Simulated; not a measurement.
# V6H2, PBE: a self-consistent calculation at fixed positions

Program: an electronic-structure code (development build), plane waves with its own PAW datasets. The cell is a known structure type with other elements put in, at an estimated volume. It was generated, and needn't be a real material.

## Input

Lengths are in Å, energies in eV and positions fractional. Keys for the starting density, mixing and convergence are left out.

```yaml
crystal:
  lattice:
    - [4.464085, 0.0, 0.0]
    - [0.0, 4.464085, 0.0]
    - [0.0, 0.0, 4.464085]
  atoms:
    - { symbol: V, position: [0.25, 0.0, 0.5] }
    - { symbol: V, position: [0.5, 0.75, 0.0] }
    - { symbol: V, position: [0.75, 0.0, 0.5] }
    - { symbol: V, position: [0.5, 0.25, 0.0] }
    - { symbol: V, position: [0.0, 0.5, 0.75] }
    - { symbol: V, position: [0.0, 0.5, 0.25] }
    - { symbol: H, position: [0.0, 0.0, 0.0] }
    - { symbol: H, position: [0.5, 0.5, 0.5] }
kpoints:
  mp_grid: { grid: [4, 4, 4], shift: [0.5, 0.5, 0.5] }
magnetization:
  spin_polarized: false
scf:
  occupations: { method: gaussian, width: 0.017 }
  lower_state_search: "off"
hamiltonian:
  pseudopotentials: { kind: paw }
  xc: pbe
basis:
  ecutwfc: 420
```

## Result

- Free energy: -17501.1098 eV per cell, -2187.6387 eV per atom (its zero depends on the PAW datasets)
- Energy extrapolated to zero smearing: -17501.1098 eV per cell
- Valence electrons: 80
- k-points at the start of the run: 4
- Spin: not polarised

Electrons near each atom are the smooth valence density's integral over a sphere (radii in Å: V 1.40, H 0.66). The spheres may overlap, only waves up to 11 Å⁻¹ are summed, and the values aren't ionic charges.

| Atom | Electrons |
|---|---|
| V 1 | 12.72 |
| V 2 | 12.72 |
| V 3 | 12.72 |
| V 4 | 12.72 |
| V 5 | 12.72 |
| V 6 | 12.72 |
| H 7 | 0.51 |
| H 8 | 0.51 |

Long-wave Fourier components of the smooth valence density, as its integral over the cell times exp(-iG·r), in electrons:

| h k l | d, Å | Re | Im |
|---|---|---|---|
| 0 1 1 | 3.157 | -16.2 | 0.00 |
| 0 1 -1 | 3.157 | -16.2 | 0.00 |
| 1 0 1 | 3.157 | -16.2 | 0.00 |
| 1 0 -1 | 3.157 | -16.2 | 0.00 |
| 1 1 0 | 3.157 | -16.2 | 0.00 |
| 1 -1 0 | 3.157 | -16.2 | 0.00 |
| 0 0 2 | 2.232 | 14.0 | 0.00 |
| 0 2 0 | 2.232 | 14.0 | 0.00 |
| 2 0 0 | 2.232 | 14.0 | 0.00 |
| 0 1 2 | 1.996 | 22.7 | 0.00 |
| 0 1 -2 | 1.996 | 22.7 | 0.00 |
| 0 2 1 | 1.996 | -22.7 | 0.00 |
| 0 2 -1 | 1.996 | -22.7 | 0.00 |
| 1 0 2 | 1.996 | -22.7 | 0.00 |

This state isn't known to be the ground state.
